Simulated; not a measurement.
# NCH9O3, r2SCAN: a self-consistent calculation at fixed positions

Program: an electronic-structure code (development build), plane waves with its own PAW datasets. The system is an isolated atom, molecule or cluster in a periodic box.

## Input

Lengths are in Å, energies in eV and positions fractional. Keys for the starting density, mixing and convergence are left out.

```yaml
crystal:
  lattice:
    - [15.346393, 0.0, 0.0]
    - [0.0, 15.346393, 0.0]
    - [0.0, 0.0, 15.346393]
  atoms:
    - { symbol: "N", position: [0.5, 0.5, 0.5] }
    - { symbol: C, position: [0.551018926, 0.551018926, 0.551018926] }
    - { symbol: H, position: [0.537179206, 0.537179206, 0.61929544] }
    - { symbol: H, position: [0.61929544, 0.537179206, 0.537179206] }
    - { symbol: H, position: [0.537179206, 0.61929544, 0.537179206] }
    - { symbol: O, position: [0.549626138, 0.450373862, 0.450373862] }
    - { symbol: H, position: [0.592165027, 0.407834973, 0.469764965] }
    - { symbol: H, position: [0.550878366, 0.449121634, 0.387191642] }
    - { symbol: O, position: [0.450373862, 0.549626138, 0.450373862] }
    - { symbol: H, position: [0.407834973, 0.592165027, 0.469764965] }
    - { symbol: H, position: [0.449121634, 0.550878366, 0.387191642] }
    - { symbol: O, position: [0.450373862, 0.450373862, 0.549626138] }
    - { symbol: H, position: [0.449121634, 0.449121634, 0.612808358] }
    - { symbol: H, position: [0.407834973, 0.407834973, 0.530235035] }
kpoints:
  mp_grid: { grid: [1, 1, 1], shift: [0.0, 0.0, 0.0] }
magnetization:
  spin_polarized: false
scf:
  occupations: { method: cold, width: 0.0437 }
  lower_state_search: "off"
hamiltonian:
  pseudopotentials: { kind: paw }
  xc: r2scan
basis:
  ecutwfc: 500
```

## Result

- Free energy: -2461.2936 eV per cell, -175.8067 eV per atom (its zero depends on the PAW datasets)
- Energy extrapolated to zero smearing: -2461.2849 eV per cell
- Valence electrons: 36
- k-points at the start of the run: 1
- Spin: not polarised

Electrons near each atom are the smooth valence density's integral over a sphere (radii in Å: N 1.02, C 1.06, H 0.66, O 0.95). The spheres may overlap, only waves up to 11 Å⁻¹ are summed, and the values aren't ionic charges.

| Atom | Electrons |
|---|---|
| N 1 | 6.78 |
| C 2 | 5.04 |
| H 3 | 0.88 |
| H 4 | 0.88 |
| H 5 | 0.88 |
| O 6 | 6.36 |
| H 7 | 1.03 |
| H 8 | 1.02 |
| O 9 | 6.36 |
| H 10 | 1.03 |
| H 11 | 1.02 |
| O 12 | 6.35 |
| H 13 | 1.02 |
| H 14 | 1.02 |

Long-wave Fourier components of the smooth valence density, as its integral over the cell times exp(-iG·r), in electrons:

| h k l | d, Å | Re | Im |
|---|---|---|---|
| 0 0 1 | 15.346 | -33.0 | -0.39 |
| 0 1 0 | 15.346 | -33.2 | -0.49 |
| 1 0 0 | 15.346 | -33.2 | -0.49 |
| 0 1 1 | 10.851 | 30.7 | 0.75 |
| 0 1 -1 | 10.851 | 30.3 | 0.05 |
| 1 0 1 | 10.851 | 30.7 | 0.75 |
| 1 0 -1 | 10.851 | 30.3 | 0.05 |
| 1 1 0 | 10.851 | 30.9 | 0.75 |
| 1 -1 0 | 10.851 | 30.4 | 0.00 |
| 1 1 1 | 8.860 | -28.8 | -2.11 |
| 1 1 -1 | 8.860 | -28.1 | 0.86 |
| 1 -1 1 | 8.860 | -28.0 | 0.82 |
| 1 -1 -1 | 8.860 | -28.0 | -0.82 |
| 0 0 2 | 7.673 | 25.6 | 0.68 |

This state isn't known to be the ground state.
